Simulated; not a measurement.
# Hg4Br4S4Cu4, r2SCAN: a self-consistent calculation at fixed positions

Program: an electronic-structure code (development build), plane waves with its own PAW datasets. The cell is a slab in vacuum. It was generated, and needn't be a real material.

## Input

Lengths are in Å, energies in eV and positions fractional. Keys for the starting density, mixing and convergence are left out.

```yaml
crystal:
  lattice:
    - [9.859809, 0.0, 0.0]
    - [1.797428, 10.937451, 0.0]
    - [0.0, 0.0, 20.11017472]
  atoms:
    - { symbol: Hg, position: [0.106646, 0.14638, 0.56243639] }
    - { symbol: Hg, position: [0.672146, 0.641851, 0.57732839] }
    - { symbol: Br, position: [0.967465, 0.239423, 0.43751554] }
    - { symbol: Br, position: [0.956448, 0.671645, 0.5245594] }
    - { symbol: Hg, position: [0.470864, 0.477692, 0.47877028] }
    - { symbol: Hg, position: [0.400923, 0.913253, 0.5677371] }
    - { symbol: S, position: [0.234511, 0.480822, 0.43233788] }
    - { symbol: S, position: [0.662788, 0.450438, 0.52588372] }
    - { symbol: S, position: [0.755829, 0.962832, 0.43033709] }
    - { symbol: S, position: [0.163292, 0.94132, 0.52376447] }
    - { symbol: Br, position: [0.438219, 0.169446, 0.5319971] }
    - { symbol: Br, position: [0.463152, 0.751452, 0.43067933] }
    - { symbol: Cu, position: [0.126456, 0.505682, 0.52868745] }
    - { symbol: Cu, position: [0.784157, 0.417652, 0.43245177] }
    - { symbol: Cu, position: [0.696858, 0.984088, 0.54905414] }
    - { symbol: Cu, position: [0.20038, 0.926879, 0.42267161] }
kpoints:
  mp_grid: { grid: [2, 2, 1], shift: [0.5, 0.5, 0.0] }
magnetization:
  spin_polarized: false
scf:
  occupations: { method: cold, width: 0.0419 }
  lower_state_search: "off"
hamiltonian:
  pseudopotentials: { kind: paw }
  xc: r2scan
efield:
  axis: 3
  dipole_correction: true
basis:
  ecutwfc: 500
```

## Result

- Free energy: -96622.1310 eV per cell, -6038.8832 eV per atom (its zero depends on the PAW datasets)
- Energy extrapolated to zero smearing: -96622.1319 eV per cell
- Valence electrons: 208
- k-points at the start of the run: 2
- Spin: not polarised

Electrons near each atom are the smooth valence density's integral over a sphere (radii in Å: Hg 1.40, Br 1.40, S 1.32, Cu 1.40). The spheres may overlap, only waves up to 11 Å⁻¹ are summed, and the values aren't ionic charges.

| Atom | Electrons |
|---|---|
| Hg 1 | 18.48 |
| Hg 2 | 18.49 |
| Br 3 | 6.02 |
| Br 4 | 6.06 |
| Hg 5 | 18.80 |
| Hg 6 | 18.45 |
| S 7 | 5.16 |
| S 8 | 5.71 |
| S 9 | 4.88 |
| S 10 | 5.43 |
| Br 11 | 5.96 |
| Br 12 | 5.97 |
| Cu 13 | 18.39 |
| Cu 14 | 18.23 |
| Cu 15 | 17.92 |
| Cu 16 | 18.23 |

Long-wave Fourier components of the smooth valence density, as its integral over the cell times exp(-iG·r), in electrons:

| h k l | d, Å | Re | Im |
|---|---|---|---|
| 0 0 1 | 20.110 | -192 | 8.48 |
| 0 1 0 | 10.938 | -2.20 | 9.57 |
| 0 0 2 | 10.055 | 149 | -16.3 |
| 1 0 0 | 9.729 | -10.9 | -5.63 |
| 0 1 1 | 9.608 | -1.34 | 1.35 |
| 0 1 -1 | 9.608 | 9.44 | -16.7 |
| 1 0 1 | 8.758 | 7.29 | -0.70 |
| 1 0 -1 | 8.758 | 12.7 | 12.1 |
| 1 1 0 | 7.937 | 0.57 | -46.6 |
| 0 1 2 | 7.402 | 0.35 | -14.4 |
| 0 1 -2 | 7.402 | -18.5 | 19.7 |
| 1 1 1 | 7.383 | 0.81 | 17.7 |
| 1 1 -1 | 7.383 | -2.00 | 61.1 |
| 1 0 2 | 6.992 | -3.62 | 4.49 |

This state isn't known to be the ground state.
